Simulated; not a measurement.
# PrAs, r2SCAN: a self-consistent calculation at fixed positions

Program: an electronic-structure code (development build), plane waves with its own PAW datasets. The cell is a known structure type with other elements put in, at an estimated volume. It was generated, and needn't be a real material.

## Input

Lengths are in Å, energies in eV and positions fractional. Keys for the starting density, mixing and convergence are left out.

```yaml
crystal:
  lattice:
    - [0.0, 3.032088, 3.032088]
    - [3.032088, 0.0, 3.032088]
    - [3.032088, 3.032088, 0.0]
  atoms:
    - { symbol: Pr, position: [0.0, 0.0, 0.0] }
    - { symbol: As, position: [0.5, 0.5, 0.5] }
kpoints:
  mp_grid: { grid: [5, 5, 5], shift: [0.0, 0.0, 0.0] }
magnetization:
  spin_polarized: false
scf:
  occupations: { method: cold, width: 0.0766 }
  lower_state_search: standard
hamiltonian:
  pseudopotentials: { kind: paw }
  xc: r2scan
basis:
  ecutwfc: 500
```

## Result

- Free energy: -11815.1786 eV per cell, -5907.5893 eV per atom (its zero depends on the PAW datasets)
- Energy extrapolated to zero smearing: -11815.1783 eV per cell
- Valence electrons: 28
- k-points at the start of the run: 10
- Spin: not polarised

Electrons near each atom are the smooth valence density's integral over a sphere (radii in Å: Pr 1.40, As 1.40). The spheres may overlap, only waves up to 11 Å⁻¹ are summed, and the values aren't ionic charges.

| Atom | Electrons |
|---|---|
| Pr 1 | 10.32 |
| As 2 | 14.20 |

Long-wave Fourier components of the smooth valence density, as its integral over the cell times exp(-iG·r), in electrons:

| h k l | d, Å | Re | Im |
|---|---|---|---|
| 0 0 1 | 3.501 | -4.41 | 0.00 |
| 0 1 0 | 3.501 | -4.41 | 0.00 |
| 1 0 0 | 3.501 | -4.41 | 0.00 |
| 1 1 1 | 3.501 | -4.41 | 0.00 |
| 0 1 1 | 3.032 | 15.8 | 0.00 |
| 1 0 1 | 3.032 | 15.8 | 0.00 |
| 1 1 0 | 3.032 | 15.8 | 0.00 |
| 0 1 -1 | 2.144 | 10.6 | 0.00 |
| 1 0 -1 | 2.144 | 10.6 | 0.00 |
| 1 1 2 | 2.144 | 10.6 | 0.00 |
| 1 -1 0 | 2.144 | 10.6 | 0.00 |
| 1 2 1 | 2.144 | 10.6 | 0.00 |
| 2 1 1 | 2.144 | 10.6 | 0.00 |
| 1 1 -1 | 1.828 | -4.63 | 0.00 |

This state isn't known to be the ground state.
